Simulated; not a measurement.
# SrF2, a composed functional: a self-consistent calculation at fixed positions

Program: an electronic-structure code (development build), plane waves with its own PAW datasets. The cell matches entry 9009043 of the Crystallography Open Database, at 0.984 times its volume per atom.

## Input

Lengths are in Å, energies in eV and positions fractional. Keys for the starting density, mixing and convergence are left out.

```yaml
crystal:
  lattice:
    - [0.0, 2.88435396, 2.88435396]
    - [2.88435396, 0.0, 2.88435396]
    - [2.88435396, 2.88435396, 0.0]
  atoms:
    - { symbol: Sr, position: [0.0, 0.0, 0.0] }
    - { symbol: F, position: [0.25, 0.25, 0.25] }
    - { symbol: F, position: [0.75, 0.75, 0.75] }
kpoints:
  mp_grid: { grid: [5, 5, 5], shift: [0.0, 0.0, 0.0] }
magnetization:
  spin_polarized: false
scf:
  occupations: { method: fermi_dirac }
  lower_state_search: "off"
hamiltonian:
  pseudopotentials: { kind: paw }
  xc: { exchange: { rpw86: 0.21, pbe: 0.79 }, correlation: pbe }
basis:
  ecutwfc: 420
```

## Result

- Free energy: -5177.9977 eV per cell, -1725.9992 eV per atom (its zero depends on the PAW datasets)
- Energy extrapolated to zero smearing: -5177.9977 eV per cell
- Valence electrons: 24
- k-points at the start of the run: 10
- Spin: not polarised

Electrons near each atom are the smooth valence density's integral over a sphere (radii in Å: Sr 1.40, F 0.96). The spheres may overlap, only waves up to 11 Å⁻¹ are summed, and the values aren't ionic charges.

| Atom | Electrons |
|---|---|
| Sr 1 | 8.07 |
| F 2 | 6.73 |
| F 3 | 6.73 |

Long-wave Fourier components of the smooth valence density, as its integral over the cell times exp(-iG·r), in electrons:

| h k l | d, Å | Re | Im |
|---|---|---|---|
| 0 0 1 | 3.331 | 5.28 | 0.00 |
| 0 1 0 | 3.331 | 5.28 | 0.00 |
| 1 0 0 | 3.331 | 5.28 | 0.00 |
| 1 1 1 | 3.331 | 5.28 | 0.00 |
| 0 1 1 | 2.884 | -6.43 | 0.00 |
| 1 0 1 | 2.884 | -6.43 | 0.00 |
| 1 1 0 | 2.884 | -6.43 | 0.00 |
| 0 1 -1 | 2.039 | 10.6 | 0.00 |
| 1 0 -1 | 2.039 | 10.6 | 0.00 |
| 1 1 2 | 2.039 | 10.6 | 0.00 |
| 1 -1 0 | 2.039 | 10.6 | 0.00 |
| 1 2 1 | 2.039 | 10.6 | 0.00 |
| 2 1 1 | 2.039 | 10.6 | 0.00 |
| 1 1 -1 | 1.739 | 1.52 | 0.00 |

This state isn't known to be the ground state.
